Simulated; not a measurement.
# Pb4Br4F4, PBE: a self-consistent calculation at fixed positions

Program: an electronic-structure code (development build), plane waves with its own PAW datasets. The cell is disordered. It was generated, and needn't be a real material.

## Input

Lengths are in Å, energies in eV and positions fractional. Keys for the starting density, mixing and convergence are left out.

```yaml
crystal:
  lattice:
    - [6.218383, 0.752159, 0.284927]
    - [-0.072881, 6.905319, -0.300653]
    - [-0.471971, -0.013957, 6.806718]
  atoms:
    - { symbol: Pb, position: [0.988732, 0.755455, 0.968674] }
    - { symbol: Pb, position: [0.036988, 0.846373, 0.496711] }
    - { symbol: Pb, position: [0.695213, 0.547334, 0.281189] }
    - { symbol: Pb, position: [0.37788, 0.471924, 0.660097] }
    - { symbol: Br, position: [0.477953, 0.821992, 0.956363] }
    - { symbol: Br, position: [0.570836, 0.031601, 0.609974] }
    - { symbol: Br, position: [0.91899, 0.297817, 0.612598] }
    - { symbol: Br, position: [0.368265, 0.228708, 0.179257] }
    - { symbol: F, position: [0.262602, 0.591751, 0.246726] }
    - { symbol: F, position: [0.997713, 0.094117, 0.194524] }
    - { symbol: F, position: [0.233993, 0.144283, 0.804868] }
    - { symbol: F, position: [0.407993, 0.878008, 0.312982] }
kpoints:
  mp_grid: { grid: [3, 3, 3], shift: [0.5, 0.5, 0.5] }
magnetization:
  spin_polarized: false
scf:
  occupations: { method: fermi_dirac }
  lower_state_search: "off"
hamiltonian:
  pseudopotentials: { kind: paw }
  xc: pbe
basis:
  ecutwfc: 420
```

## Result

- Free energy: -61988.3254 eV per cell, -5165.6938 eV per atom (its zero depends on the PAW datasets)
- Energy extrapolated to zero smearing: -61988.2045 eV per cell
- Valence electrons: 112
- k-points at the start of the run: 14
- Spin: not polarised

Electrons near each atom are the smooth valence density's integral over a sphere (radii in Å: Pb 1.40, Br 1.40, F 0.96). The spheres may overlap, only waves up to 11 Å⁻¹ are summed, and the values aren't ionic charges.

| Atom | Electrons |
|---|---|
| Pb 1 | 11.75 |
| Pb 2 | 11.75 |
| Pb 3 | 11.78 |
| Pb 4 | 11.74 |
| Br 5 | 5.98 |
| Br 6 | 5.95 |
| Br 7 | 5.96 |
| Br 8 | 5.83 |
| F 9 | 6.61 |
| F 10 | 6.57 |
| F 11 | 6.60 |
| F 12 | 6.61 |

Long-wave Fourier components of the smooth valence density, as its integral over the cell times exp(-iG·r), in electrons:

| h k l | d, Å | Re | Im |
|---|---|---|---|
| 0 1 0 | 6.866 | 0.48 | 15.0 |
| 0 0 1 | 6.815 | -7.63 | -8.75 |
| 1 0 0 | 6.233 | 2.17 | -15.6 |
| 0 1 -1 | 4.943 | -6.84 | 0.96 |
| 1 1 0 | 4.881 | 8.73 | 2.61 |
| 0 1 1 | 4.737 | 12.6 | 6.87 |
| 1 0 -1 | 4.643 | -2.67 | -2.13 |
| 1 0 1 | 4.557 | 9.16 | -0.85 |
| 1 -1 0 | 4.388 | 12.7 | -9.89 |
| 1 1 -1 | 4.055 | 2.43 | 5.13 |
| 1 1 1 | 3.886 | -22.5 | -7.52 |
| 1 -1 1 | 3.713 | -0.49 | -0.32 |
| 1 -1 -1 | 3.667 | 5.31 | -5.23 |
| 0 2 0 | 3.433 | 1.39 | -1.66 |

This state isn't known to be the ground state.
